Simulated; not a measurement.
# Bi2EuAu2Ga4Pr2, r2SCAN +U: a self-consistent calculation at fixed positions

Program: an electronic-structure code (development build), plane waves with its own PAW datasets. The cell is a stack of two films. It was generated, and needn't be a real material.

## Input

Lengths are in Å, energies in eV and positions fractional. Keys for the starting density, mixing and convergence are left out.

```yaml
crystal:
  lattice:
    - [4.511539, 0.081913, 0.244645]
    - [0.081913, 4.419607, 0.088552]
    - [0.697188, 0.252355, 13.401868]
  atoms:
    - { symbol: Bi, position: [0.706638, 0.410783, 0.057108] }
    - { symbol: Bi, position: [0.236024, 0.90555, 0.30332] }
    - { symbol: Eu, position: [0.720104, 0.400689, 0.429068] }
    - { symbol: Au, position: [0.227479, 0.412417, 0.19023] }
    - { symbol: Au, position: [0.681243, 0.909285, 0.18211] }
    - { symbol: Ga, position: [0.177701, 0.251731, 0.878096] }
    - { symbol: Ga, position: [0.648829, 0.274472, 0.640261] }
    - { symbol: Ga, position: [0.157453, 0.76603, 0.946608] }
    - { symbol: Ga, position: [0.181075, 0.281325, 0.69099] }
    - { symbol: Pr, position: [0.665198, 0.789866, 0.789384] }
    - { symbol: Pr, position: [0.146074, 0.775302, 0.548918] }
kpoints:
  mp_grid: { grid: [4, 4, 2], shift: [0.5, 0.5, 0.5] }
magnetization:
  spin_polarized: false
scf:
  occupations: { method: fermi_dirac }
hamiltonian:
  pseudopotentials: { kind: paw }
  xc: r2scan
  hubbard:
    projectors: all-electron-ortho-atomic
    sites: [{ species: Pr, l: f, u_eff: 2.08 }]
basis:
  ecutwfc: 500
```

## Result

- Free energy: -88976.5856 eV per cell, -8088.7805 eV per atom (its zero depends on the PAW datasets)
- Energy extrapolated to zero smearing: -88976.4387 eV per cell
- Valence electrons: 163
- k-points at the start of the run: 16
- Spin: not polarised

Electrons near each atom are the smooth valence density's integral over a sphere (radii in Å: Bi 1.40, Eu 1.40, Au 1.40, Ga 1.40, Pr 1.40). The spheres may overlap, only waves up to 11 Å⁻¹ are summed, and the values aren't ionic charges.

| Atom | Electrons |
|---|---|
| Bi 1 | 12.92 |
| Bi 2 | 13.14 |
| Eu 3 | 14.78 |
| Au 4 | 18.00 |
| Au 5 | 18.05 |
| Ga 6 | 12.21 |
| Ga 7 | 12.47 |
| Ga 8 | 12.12 |
| Ga 9 | 12.45 |
| Pr 10 | 10.39 |
| Pr 11 | 10.46 |

Eigenvalues of the Hubbard occupation matrices (for one spin):

- Pr 10 4f: 0.01 0.01 0.01 0.01 0.02 0.03 0.97
- Pr 11 4f: 0.01 0.01 0.01 0.01 0.02 0.04 0.97

Long-wave Fourier components of the smooth valence density, as its integral over the cell times exp(-iG·r), in electrons:

| h k l | d, Å | Re | Im |
|---|---|---|---|
| 0 0 1 | 13.338 | 8.14 | -9.43 |
| 0 0 2 | 6.669 | -16.9 | -15.2 |
| 1 0 0 | 4.491 | 1.09 | -8.59 |
| 0 0 3 | 4.446 | -9.63 | 13.0 |
| 0 1 0 | 4.415 | -9.83 | -11.6 |
| 1 0 1 | 4.398 | 7.16 | -0.22 |
| 0 1 1 | 4.237 | 12.6 | 5.72 |
| 0 1 -1 | 4.147 | -12.0 | 7.90 |
| 1 0 -1 | 4.127 | -1.66 | -13.8 |
| 1 0 2 | 3.920 | 21.7 | 22.1 |
| 0 1 2 | 3.744 | -28.2 | 10.5 |
| 0 1 -2 | 3.622 | -2.37 | -1.41 |
| 1 0 -2 | 3.556 | -5.92 | 1.06 |
| 1 0 3 | 3.340 | 39.9 | 6.46 |

This state isn't known to be the ground state.
